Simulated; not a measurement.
# B2Os3Lu, PBE: a self-consistent calculation at fixed positions

Program: an electronic-structure code (development build), plane waves with its own PAW datasets. The cell is strained, with displaced atoms. It was generated, and needn't be a real material.

## Input

Lengths are in Å, energies in eV and positions fractional. Keys for the starting density, mixing and convergence are left out.

```yaml
crystal:
  lattice:
    - [5.513715, -0.014107, 0.002147]
    - [-2.769074, 4.843222, -0.038062]
    - [0.001206, -0.02399, 3.096773]
  atoms:
    - { symbol: B, position: [0.33063, 0.671954, 0.056323] }
    - { symbol: B, position: [0.679771, 0.356576, 0.011791] }
    - { symbol: Os, position: [0.514145, 0.999773, 0.520018] }
    - { symbol: Os, position: [0.529494, 0.52268, 0.463222] }
    - { symbol: Os, position: [0.975384, 0.464686, 0.53007] }
    - { symbol: Lu, position: [0.013807, 0.040474, 0.988538] }
kpoints:
  mp_grid: { grid: [4, 4, 6], shift: [0.5, 0.0, 0.0] }
magnetization:
  spin_polarized: false
scf:
  occupations: { method: fermi_dirac }
  lower_state_search: "off"
hamiltonian:
  pseudopotentials: { kind: paw }
  xc: pbe
basis:
  ecutwfc: 420
```

## Result

- Free energy: -49198.9967 eV per cell, -8199.8328 eV per atom (its zero depends on the PAW datasets)
- Energy extrapolated to zero smearing: -49198.9390 eV per cell
- Valence electrons: 79
- k-points at the start of the run: 48
- Spin: not polarised

Electrons near each atom are the smooth valence density's integral over a sphere (radii in Å: B 1.15, Os 1.40, Lu 1.40). The spheres may overlap, only waves up to 11 Å⁻¹ are summed, and the values aren't ionic charges.

| Atom | Electrons |
|---|---|
| B 1 | 3.15 |
| B 2 | 3.42 |
| Os 3 | 15.09 |
| Os 4 | 15.18 |
| Os 5 | 15.25 |
| Lu 6 | 22.96 |

Long-wave Fourier components of the smooth valence density, as its integral over the cell times exp(-iG·r), in electrons:

| h k l | d, Å | Re | Im |
|---|---|---|---|
| 0 1 0 | 4.836 | 5.80 | -6.10 |
| 1 -1 0 | 4.800 | 6.05 | 4.86 |
| 1 0 0 | 4.779 | 6.47 | 3.66 |
| 0 0 1 | 3.096 | -7.34 | 1.39 |
| 1 -2 0 | 2.789 | 8.55 | 4.70 |
| 1 1 0 | 2.777 | 9.51 | -10.9 |
| 2 -1 0 | 2.757 | 10.3 | 1.04 |
| 0 1 -1 | 2.626 | 20.1 | -6.01 |
| 1 -1 1 | 2.612 | 21.9 | -1.28 |
| 1 0 -1 | 2.607 | 22.3 | -8.13 |
| 1 -1 -1 | 2.592 | 22.2 | 4.41 |
| 1 0 1 | 2.591 | 21.8 | -0.88 |
| 0 1 1 | 2.590 | 22.2 | -0.63 |
| 0 2 0 | 2.418 | 32.1 | -5.96 |

This state isn't known to be the ground state.
